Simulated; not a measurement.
# H6NaSe8, r2SCAN: a self-consistent calculation at fixed positions

Program: an electronic-structure code (development build), plane waves with its own PAW datasets. The cell is a known structure type with other elements put in, at an estimated volume. It was generated, and needn't be a real material.

## Input

Lengths are in Å, energies in eV and positions fractional. Keys for the starting density, mixing and convergence are left out.

```yaml
crystal:
  lattice:
    - [4.492684, 2.593854, 3.665987]
    - [-4.492684, 2.593854, 3.665987]
    - [0.0, -5.187708, 3.665987]
  atoms:
    - { symbol: H, position: [0.4154, 0.5592, 0.2329] }
    - { symbol: H, position: [0.2329, 0.4154, 0.5592] }
    - { symbol: H, position: [0.5592, 0.2329, 0.4154] }
    - { symbol: H, position: [0.5846, 0.4408, 0.7671] }
    - { symbol: H, position: [0.7671, 0.5846, 0.4408] }
    - { symbol: H, position: [0.4408, 0.7671, 0.5846] }
    - { symbol: Na, position: [0.0, 0.0, 0.0] }
    - { symbol: Se, position: [0.7559, 0.3755, 0.1187] }
    - { symbol: Se, position: [0.1187, 0.7559, 0.3755] }
    - { symbol: Se, position: [0.3755, 0.1187, 0.7559] }
    - { symbol: Se, position: [0.2441, 0.6245, 0.8813] }
    - { symbol: Se, position: [0.8813, 0.2441, 0.6245] }
    - { symbol: Se, position: [0.6245, 0.8813, 0.2441] }
    - { symbol: Se, position: [0.2288, 0.2288, 0.2288] }
    - { symbol: Se, position: [0.7712, 0.7712, 0.7712] }
kpoints:
  mp_grid: { grid: [3, 3, 3], shift: [0.5, 0.5, 0.5] }
magnetization:
  spin_polarized: false
scf:
  occupations: { method: fermi_dirac }
  lower_state_search: "off"
hamiltonian:
  pseudopotentials: { kind: paw }
  xc: r2scan
basis:
  ecutwfc: 500
```

## Result

- Free energy: -45393.6463 eV per cell, -3026.2431 eV per atom (its zero depends on the PAW datasets)
- Energy extrapolated to zero smearing: -45393.4635 eV per cell
- Valence electrons: 143
- k-points at the start of the run: 6
- Spin: not polarised

Electrons near each atom are the smooth valence density's integral over a sphere (radii in Å: H 0.66, Na 1.40, Se 1.40). The spheres may overlap, only waves up to 11 Å⁻¹ are summed, and the values aren't ionic charges.

| Atom | Electrons |
|---|---|
| H 1 | 0.42 |
| H 2 | 0.42 |
| H 3 | 0.42 |
| H 4 | 0.42 |
| H 5 | 0.42 |
| H 6 | 0.42 |
| Na 7 | 8.58 |
| Se 8 | 14.59 |
| Se 9 | 14.59 |
| Se 10 | 14.59 |
| Se 11 | 14.59 |
| Se 12 | 14.59 |
| Se 13 | 14.59 |
| Se 14 | 14.63 |
| Se 15 | 14.63 |

Long-wave Fourier components of the smooth valence density, as its integral over the cell times exp(-iG·r), in electrons:

| h k l | d, Å | Re | Im |
|---|---|---|---|
| 0 0 1 | 6.352 | 10.9 | 0.00 |
| 0 1 0 | 6.352 | 10.9 | 0.00 |
| 1 0 0 | 6.352 | 10.9 | 0.00 |
| 0 1 -1 | 4.493 | -2.76 | 0.00 |
| 1 0 -1 | 4.493 | -2.76 | 0.00 |
| 1 -1 0 | 4.493 | -2.76 | 0.00 |
| 0 1 1 | 4.491 | -6.71 | 0.00 |
| 1 0 1 | 4.491 | -6.71 | 0.00 |
| 1 1 0 | 4.491 | -6.71 | 0.00 |
| 1 1 -1 | 3.668 | 8.62 | 0.00 |
| 1 -1 1 | 3.668 | 8.62 | 0.00 |
| 1 -1 -1 | 3.668 | 8.62 | 0.00 |
| 1 1 1 | 3.666 | -1.25 | 0.00 |
| 0 0 2 | 3.176 | -34.9 | 0.00 |

This state isn't known to be the ground state.
